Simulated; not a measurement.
# Sr2F2Bi2S4, PBE: a self-consistent calculation at fixed positions

Program: an electronic-structure code (development build), plane waves with its own PAW datasets. The cell is strained, with displaced atoms. It was generated, and needn't be a real material.

## Input

Lengths are in Å, energies in eV and positions fractional. Keys for the starting density, mixing and convergence are left out.

```yaml
crystal:
  lattice:
    - [4.089041, 0.013927, 0.00529]
    - [0.013927, 4.088006, -0.006328]
    - [0.017915, -0.021429, 13.787411]
  atoms:
    - { symbol: Sr, position: [0.192194, 0.23527, 0.118391] }
    - { symbol: Sr, position: [0.702338, 0.674732, 0.891576] }
    - { symbol: F, position: [0.748701, 0.221878, 0.986952] }
    - { symbol: F, position: [0.148522, 0.806488, 0.997432] }
    - { symbol: Bi, position: [0.237433, 0.21425, 0.604691] }
    - { symbol: Bi, position: [0.687618, 0.779824, 0.375] }
    - { symbol: S, position: [0.239229, 0.271127, 0.385954] }
    - { symbol: S, position: [0.750569, 0.828434, 0.603714] }
    - { symbol: S, position: [0.203951, 0.249655, 0.807886] }
    - { symbol: S, position: [0.769962, 0.732159, 0.181116] }
kpoints:
  mp_grid: { grid: [5, 5, 2], shift: [0.5, 0.5, 0.5] }
magnetization:
  spin_polarized: false
scf:
  occupations: { method: fermi_dirac }
  lower_state_search: "off"
hamiltonian:
  pseudopotentials: { kind: paw }
  xc: pbe
basis:
  ecutwfc: 420
```

## Result

- Free energy: -37117.0311 eV per cell, -3711.7031 eV per atom (its zero depends on the PAW datasets)
- Energy extrapolated to zero smearing: -37116.9970 eV per cell
- Valence electrons: 88
- k-points at the start of the run: 25
- Spin: not polarised

Electrons near each atom are the smooth valence density's integral over a sphere (radii in Å: Sr 1.40, F 0.96, Bi 1.40, S 1.32). The spheres may overlap, only waves up to 11 Å⁻¹ are summed, and the values aren't ionic charges.

| Atom | Electrons |
|---|---|
| Sr 1 | 8.04 |
| Sr 2 | 8.09 |
| F 3 | 6.72 |
| F 4 | 6.71 |
| Bi 5 | 12.70 |
| Bi 6 | 12.63 |
| S 7 | 5.26 |
| S 8 | 5.31 |
| S 9 | 5.22 |
| S 10 | 5.31 |

Long-wave Fourier components of the smooth valence density, as the integral over the cell of the density times exp(-iG·r), in electrons:

| h k l | d, Å | Re | Im |
|---|---|---|---|
| 0 0 1 | 13.787 | 2.30 | -1.24 |
| 0 0 2 | 6.894 | 13.8 | 1.25 |
| 0 0 3 | 4.596 | 13.1 | 4.44 |
| 1 0 0 | 4.089 | 2.89 | 0.79 |
| 0 1 0 | 4.088 | 6.05 | -1.34 |
| 1 0 1 | 3.923 | 13.0 | 4.02 |
| 0 1 -1 | 3.923 | -11.0 | 0.85 |
| 1 0 -1 | 3.917 | -0.44 | 1.98 |
| 0 1 1 | 3.916 | 5.54 | 0.54 |
| 0 1 -2 | 3.521 | 19.9 | 3.46 |
| 1 0 2 | 3.521 | -14.6 | -6.96 |
| 1 0 -2 | 3.513 | 19.6 | 7.23 |
| 0 1 2 | 3.511 | -12.3 | -5.87 |
| 0 0 4 | 3.447 | -21.2 | -1.51 |

This state isn't known to be the ground state.
